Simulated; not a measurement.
# Au4PdK2, r2SCAN: a self-consistent calculation at fixed positions

Program: an electronic-structure code (development build), plane waves with its own PAW datasets. The cell is a known structure type with other elements put in, then strained and with its atoms displaced. It was generated, and needn't be a real material.

## Input

Lengths are in Å, energies in eV and positions fractional. Keys for the starting density, mixing and convergence are left out.

```yaml
crystal:
  lattice:
    - [6.987071, 0.018133, -0.010217]
    - [0.018133, 6.895836, 0.038557]
    - [-0.005942, 0.022424, 4.065159]
  atoms:
    - { symbol: Au, position: [0.228919, 0.226713, 0.028136] }
    - { symbol: Au, position: [0.787407, 0.230544, 0.029326] }
    - { symbol: Au, position: [0.762126, 0.763007, 0.000878] }
    - { symbol: Au, position: [0.243736, 0.792113, 0.00572] }
    - { symbol: Pd, position: [0.009724, 0.016482, 0.948388] }
    - { symbol: K, position: [0.489097, 0.001403, 0.513526] }
    - { symbol: K, position: [0.982088, 0.48651, 0.500064] }
kpoints:
  mp_grid: { grid: [3, 3, 5], shift: [0.0, 0.0, 0.0] }
magnetization:
  spin_polarized: false
scf:
  occupations: { method: fermi_dirac, width: 0.0294 }
  lower_state_search: "off"
hamiltonian:
  pseudopotentials: { kind: paw }
  xc: r2scan
basis:
  ecutwfc: 500
```

## Result

- Free energy: -62719.1471 eV per cell, -8959.8782 eV per atom (its zero depends on the PAW datasets)
- Energy extrapolated to zero smearing: -62719.1470 eV per cell
- Valence electrons: 112
- k-points at the start of the run: 23
- Spin: not polarised

Electrons near each atom are the smooth valence density's integral over a sphere (radii in Å: Au 1.40, Pd 1.40, K 1.40). The spheres may overlap, only waves up to 11 Å⁻¹ are summed, and the values aren't ionic charges.

| Atom | Electrons |
|---|---|
| Au 1 | 18.18 |
| Au 2 | 18.14 |
| Au 3 | 17.86 |
| Au 4 | 18.02 |
| Pd 5 | 18.42 |
| K 6 | 7.92 |
| K 7 | 7.91 |

Long-wave Fourier components of the smooth valence density, as its integral over the cell times exp(-iG·r), in electrons:

| h k l | d, Å | Re | Im |
|---|---|---|---|
| 1 0 0 | 6.987 | 24.8 | -1.00 |
| 0 1 0 | 6.895 | 27.0 | -2.72 |
| 1 1 0 | 4.921 | 1.45 | -11.4 |
| 1 -1 0 | 4.895 | 2.94 | 0.58 |
| 0 0 1 | 4.065 | 58.2 | -0.69 |
| 0 1 1 | 3.519 | 16.6 | 3.15 |
| 1 0 -1 | 3.518 | 18.7 | -3.90 |
| 1 0 1 | 3.509 | 18.5 | 1.36 |
| 2 0 0 | 3.494 | -26.9 | 3.98 |
| 0 1 -1 | 3.485 | 23.9 | -4.27 |
| 0 2 0 | 3.448 | -25.8 | 0.02 |
| 1 1 1 | 3.143 | 21.4 | -3.19 |
| 1 -1 -1 | 3.143 | 22.6 | -2.22 |
| 1 1 -1 | 3.125 | 21.9 | -8.84 |

This state isn't known to be the ground state.
